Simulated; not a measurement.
# Cu3SbSe4, r2SCAN: a self-consistent calculation at fixed positions

Program: an electronic-structure code (development build), plane waves with its own PAW datasets. The cell matches entry 8104120 of the Crystallography Open Database, at 0.995 times its volume per atom.

## Input

Lengths are in Å, energies in eV and positions fractional. Keys for the starting density, mixing and convergence are left out.

```yaml
crystal:
  lattice:
    - [0.0, 5.650767, 0.0]
    - [5.650767, 0.0, 0.0]
    - [2.825384, 2.825384, -5.629905]
  atoms:
    - { symbol: Cu, position: [0.5, 0.5, 0.0] }
    - { symbol: Sb, position: [0.0, 0.0, 0.0] }
    - { symbol: Se, position: [0.61081, 0.61081, 0.26258] }
    - { symbol: Se, position: [0.38919, 0.87339, 0.73742] }
    - { symbol: Se, position: [0.12661, 0.12661, 0.26258] }
    - { symbol: Se, position: [0.87339, 0.38919, 0.73742] }
    - { symbol: Cu, position: [0.75, 0.25, 0.5] }
    - { symbol: Cu, position: [0.25, 0.75, 0.5] }
kpoints:
  mp_grid: { grid: [4, 4, 3], shift: [0.5, 0.5, 0.0] }
magnetization:
  spin_polarized: false
scf:
  occupations: { method: gaussian, width: 0.2653 }
  lower_state_search: "off"
hamiltonian:
  pseudopotentials: { kind: paw }
  xc: r2scan
basis:
  ecutwfc: 500
```

## Result

- Free energy: -48307.1515 eV per cell, -6038.3939 eV per atom (its zero depends on the PAW datasets)
- Energy extrapolated to zero smearing: -48307.1263 eV per cell
- Valence electrons: 136
- k-points at the start of the run: 16
- Spin: not polarised

Electrons near each atom are the smooth valence density's integral over a sphere (radii in Å: Cu 1.40, Sb 1.40, Se 1.40). The spheres may overlap, only waves up to 11 Å⁻¹ are summed, and the values aren't ionic charges.

| Atom | Electrons |
|---|---|
| Cu 1 | 18.53 |
| Sb 2 | 13.06 |
| Se 3 | 15.15 |
| Se 4 | 15.15 |
| Se 5 | 15.15 |
| Se 6 | 15.15 |
| Cu 7 | 18.58 |
| Cu 8 | 18.58 |

Long-wave Fourier components of the smooth valence density, as its integral over the cell times exp(-iG·r), in electrons:

| h k l | d, Å | Re | Im |
|---|---|---|---|
| 0 0 1 | 5.630 | -9.48 | 0.00 |
| 0 1 0 | 5.051 | -7.06 | 0.00 |
| 0 1 1 | 5.051 | -7.06 | 0.00 |
| 1 0 0 | 5.051 | -7.06 | 0.00 |
| 1 0 1 | 5.051 | -7.06 | 0.00 |
| 1 1 1 | 3.996 | -5.52 | 0.00 |
| 1 -1 0 | 3.996 | -5.52 | 0.00 |
| 1 1 0 | 3.258 | 54.7 | -45.5 |
| 1 1 2 | 3.258 | 54.7 | 45.5 |
| 1 -1 1 | 3.258 | 54.7 | -45.5 |
| 1 -1 -1 | 3.258 | 54.7 | 45.5 |
| 0 1 2 | 3.127 | -4.15 | 0.00 |
| 0 1 -1 | 3.127 | -4.14 | 0.00 |
| 1 0 2 | 3.127 | -4.15 | 0.00 |

This state isn't known to be the ground state.
